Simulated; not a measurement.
# GeMn3N, HSE06: a self-consistent calculation at fixed positions

Program: an electronic-structure code (development build), plane waves with its own PAW datasets. The cell is a known structure type with other elements put in, at an estimated volume. It was generated, and needn't be a real material.

## Input

Lengths are in Å, energies in eV and positions fractional. Keys for the starting density, mixing and convergence are left out.

```yaml
crystal:
  lattice:
    - [3.850893, 0.0, 0.0]
    - [0.0, 3.850893, 0.0]
    - [0.0, 0.0, 3.850893]
  atoms:
    - { symbol: Ge, position: [0.0, 0.0, 0.0] }
    - { symbol: Mn, position: [0.0, 0.5, 0.5], spin: 4.5 }
    - { symbol: Mn, position: [0.5, 0.0, 0.5], spin: 4.5 }
    - { symbol: Mn, position: [0.5, 0.5, 0.0], spin: 4.5 }
    - { symbol: "N", position: [0.5, 0.5, 0.5] }
kpoints:
  mp_grid: { grid: [5, 5, 5], shift: [0, 0, 0] }
magnetization:
  spin_polarized: true
scf:
  occupations: { method: fermi_dirac }
hamiltonian:
  pseudopotentials: { kind: paw }
  xc: hse06
basis:
  ecutwfc: 420
```

## Result

- Free energy: -16374.3488 eV per cell, -3274.8698 eV per atom (its zero depends on the PAW datasets)
- Energy extrapolated to zero smearing: -16374.3306 eV per cell
- Valence electrons: 64
- k-points at the start of the run: 10
- Spin: collinear
- Total spin moment of the cell: about 3.6 μB

Electrons near each atom are the smooth valence density's integral over a sphere (radii in Å: Ge 1.40, Mn 1.40, N 1.02). The spheres may overlap, only waves up to 11 Å⁻¹ are summed, and the values aren't ionic charges. The spin moments are the program's own, from other spheres that don't overlap.

| Atom | Electrons | Spin moment, μB |
|---|---|---|
| Ge 1 | 13.31 | -0.06 |
| Mn 2 | 15.10 | -3.25 |
| Mn 3 | 15.09 | 3.23 |
| Mn 4 | 15.09 | 3.23 |
| N 5 | 5.38 | -0.02 |

Long-wave Fourier components of the smooth valence density, as its integral over the cell times exp(-iG·r), in electrons:

| h k l | d, Å | Re | Im |
|---|---|---|---|
| 0 0 1 | 3.851 | -4.77 | 0.00 |
| 0 1 0 | 3.851 | -4.77 | 0.00 |
| 1 0 0 | 3.851 | -4.73 | 0.00 |
| 0 1 1 | 2.723 | 2.52 | 0.00 |
| 0 1 -1 | 2.723 | 2.52 | 0.00 |
| 1 0 1 | 2.723 | 2.54 | 0.00 |
| 1 0 -1 | 2.723 | 2.54 | 0.00 |
| 1 1 0 | 2.723 | 2.54 | 0.00 |
| 1 -1 0 | 2.723 | 2.54 | 0.00 |
| 1 1 1 | 2.223 | 30.3 | 0.00 |
| 1 1 -1 | 2.223 | 30.3 | 0.00 |
| 1 -1 1 | 2.223 | 30.3 | 0.00 |
| 1 -1 -1 | 2.223 | 30.3 | 0.00 |
| 0 0 2 | 1.925 | 30.7 | 0.00 |

This state isn't known to be the ground state.
